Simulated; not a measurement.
# Er4Pt8, PBE: a self-consistent calculation at fixed positions

Program: an electronic-structure code (development build), plane waves with its own PAW datasets. The cell is strained, with displaced atoms. It was generated, and needn't be a real material.

## Input

Lengths are in Å, energies in eV and positions fractional. Keys for the starting density, mixing and convergence are left out.

```yaml
crystal:
  lattice:
    - [-3.91004, 7.794491, 3.700052]
    - [4.024419, -0.037959, 3.890348]
    - [3.808976, 3.757971, 0.177485]
  atoms:
    - { symbol: Er, position: [0.980052, 0.019802, 0.987583] }
    - { symbol: Er, position: [0.523469, 0.454416, 0.96039] }
    - { symbol: Er, position: [0.165592, 0.360538, 0.207773] }
    - { symbol: Er, position: [0.650424, 0.939524, 0.186885] }
    - { symbol: Pt, position: [0.310809, 0.887914, 0.658182] }
    - { symbol: Pt, position: [0.832908, 0.470634, 0.612274] }
    - { symbol: Pt, position: [0.057223, 0.636107, 0.65224] }
    - { symbol: Pt, position: [0.57608, 0.179422, 0.635942] }
    - { symbol: Pt, position: [0.312417, 0.968021, 0.121381] }
    - { symbol: Pt, position: [0.847389, 0.439475, 0.088949] }
    - { symbol: Pt, position: [0.31698, 0.439837, 0.615271] }
    - { symbol: Pt, position: [0.802527, 0.936181, 0.636093] }
kpoints:
  mp_grid: { grid: [2, 4, 4], shift: [0.5, 0.0, 0.0] }
magnetization:
  spin_polarized: false
scf:
  occupations: { method: fermi_dirac }
  lower_state_search: "off"
hamiltonian:
  pseudopotentials: { kind: paw }
  xc: pbe
basis:
  ecutwfc: 420
```

## Result

- Free energy: -148536.8024 eV per cell, -12378.0669 eV per atom (its zero depends on the PAW datasets)
- Energy extrapolated to zero smearing: -148535.6374 eV per cell
- Valence electrons: 232
- k-points at the start of the run: 16
- Spin: not polarised

Electrons near each atom are the smooth valence density's integral over a sphere (radii in Å: Er 1.40, Pt 1.40). The spheres may overlap, only waves up to 11 Å⁻¹ are summed, and the values aren't ionic charges.

| Atom | Electrons |
|---|---|
| Er 1 | 20.13 |
| Er 2 | 20.13 |
| Er 3 | 20.14 |
| Er 4 | 20.17 |
| Pt 5 | 17.07 |
| Pt 6 | 17.32 |
| Pt 7 | 17.50 |
| Pt 8 | 17.08 |
| Pt 9 | 17.18 |
| Pt 10 | 17.46 |
| Pt 11 | 17.10 |
| Pt 12 | 17.14 |

Long-wave Fourier components of the smooth valence density, as its integral over the cell times exp(-iG·r), in electrons:

| h k l | d, Å | Re | Im |
|---|---|---|---|
| 1 0 0 | 8.798 | 3.12 | 4.12 |
| 0 1 1 | 4.708 | -1.58 | -23.1 |
| 0 1 0 | 4.617 | -0.01 | -12.2 |
| 1 -1 0 | 4.546 | -10.8 | -0.97 |
| 1 0 1 | 4.509 | -3.24 | 2.42 |
| 1 1 1 | 4.492 | -4.20 | 2.50 |
| 2 0 0 | 4.399 | -14.1 | 10.5 |
| 0 0 1 | 4.219 | 12.7 | 17.8 |
| 1 -1 -1 | 3.878 | 0.24 | 5.83 |
| 2 0 1 | 3.834 | 2.61 | 7.04 |
| 1 1 0 | 3.746 | -7.36 | 15.0 |
| 2 -1 0 | 3.635 | 0.72 | 3.66 |
| 2 1 1 | 3.539 | 6.95 | -0.91 |
| 1 0 -1 | 3.352 | 5.03 | 4.90 |

This state isn't known to be the ground state.
